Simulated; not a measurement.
# O3H2, PBE: a self-consistent calculation at fixed positions

Program: an electronic-structure code (development build), plane waves with its own PAW datasets. The system is an isolated atom, molecule or cluster in a periodic box.

## Input

Lengths are in Å, energies in eV and positions fractional. Keys for the starting density, mixing and convergence are left out.

```yaml
crystal:
  lattice:
    - [10.848277, 0.0, 0.0]
    - [0.0, 11.185708, 0.0]
    - [0.0, 0.0, 9.969243]
  atoms:
    - { symbol: O, position: [0.46700266, 0.442494675, 0.562500561] }
    - { symbol: O, position: [0.464369254, 0.502972667, 0.445907489] }
    - { symbol: O, position: [0.577799674, 0.529751042, 0.437499439] }
    - { symbol: H, position: [0.402048945, 0.389920599, 0.553129502] }
    - { symbol: H, position: [0.597951055, 0.610079401, 0.471753676] }
kpoints:
  mp_grid: { grid: [1, 1, 1], shift: [0.0, 0.0, 0.0] }
magnetization:
  spin_polarized: false
scf:
  occupations: { method: fermi_dirac }
  lower_state_search: "off"
hamiltonian:
  pseudopotentials: { kind: paw }
  xc: pbe
basis:
  ecutwfc: 420
```

## Result

- Free energy: -1726.6068 eV per cell, -345.3214 eV per atom (its zero depends on the PAW datasets)
- Energy extrapolated to zero smearing: -1726.6068 eV per cell
- Valence electrons: 20
- k-points at the start of the run: 1
- Spin: not polarised

Electrons near each atom are the smooth valence density's integral over a sphere (radii in Å: O 0.95, H 0.66). The spheres may overlap, only waves up to 11 Å⁻¹ are summed, and the values aren't ionic charges.

| Atom | Electrons |
|---|---|
| O 1 | 6.06 |
| O 2 | 6.20 |
| O 3 | 6.16 |
| H 4 | 1.18 |
| H 5 | 1.01 |

Long-wave Fourier components of the smooth valence density, as its integral over the cell times exp(-iG·r), in electrons:

| h k l | d, Å | Re | Im |
|---|---|---|---|
| 0 1 0 | 11.186 | -18.6 | -0.92 |
| 1 0 0 | 10.848 | -18.2 | 0.31 |
| 0 0 1 | 9.969 | -18.0 | -1.83 |
| 1 1 0 | 7.787 | 15.6 | 0.66 |
| 1 -1 0 | 7.787 | 18.3 | -1.32 |
| 0 1 1 | 7.442 | 18.2 | 2.71 |
| 0 1 -1 | 7.442 | 15.3 | -1.09 |
| 1 0 1 | 7.340 | 17.6 | 1.25 |
| 1 0 -1 | 7.340 | 15.0 | -1.79 |
| 1 1 1 | 6.137 | -16.5 | -2.19 |
| 1 1 -1 | 6.137 | -11.5 | 1.01 |
| 1 -1 1 | 6.137 | -16.3 | -0.45 |
| 1 -1 -1 | 6.137 | -16.6 | 2.75 |
| 0 2 0 | 5.593 | 15.1 | 1.47 |

This state isn't known to be the ground state.
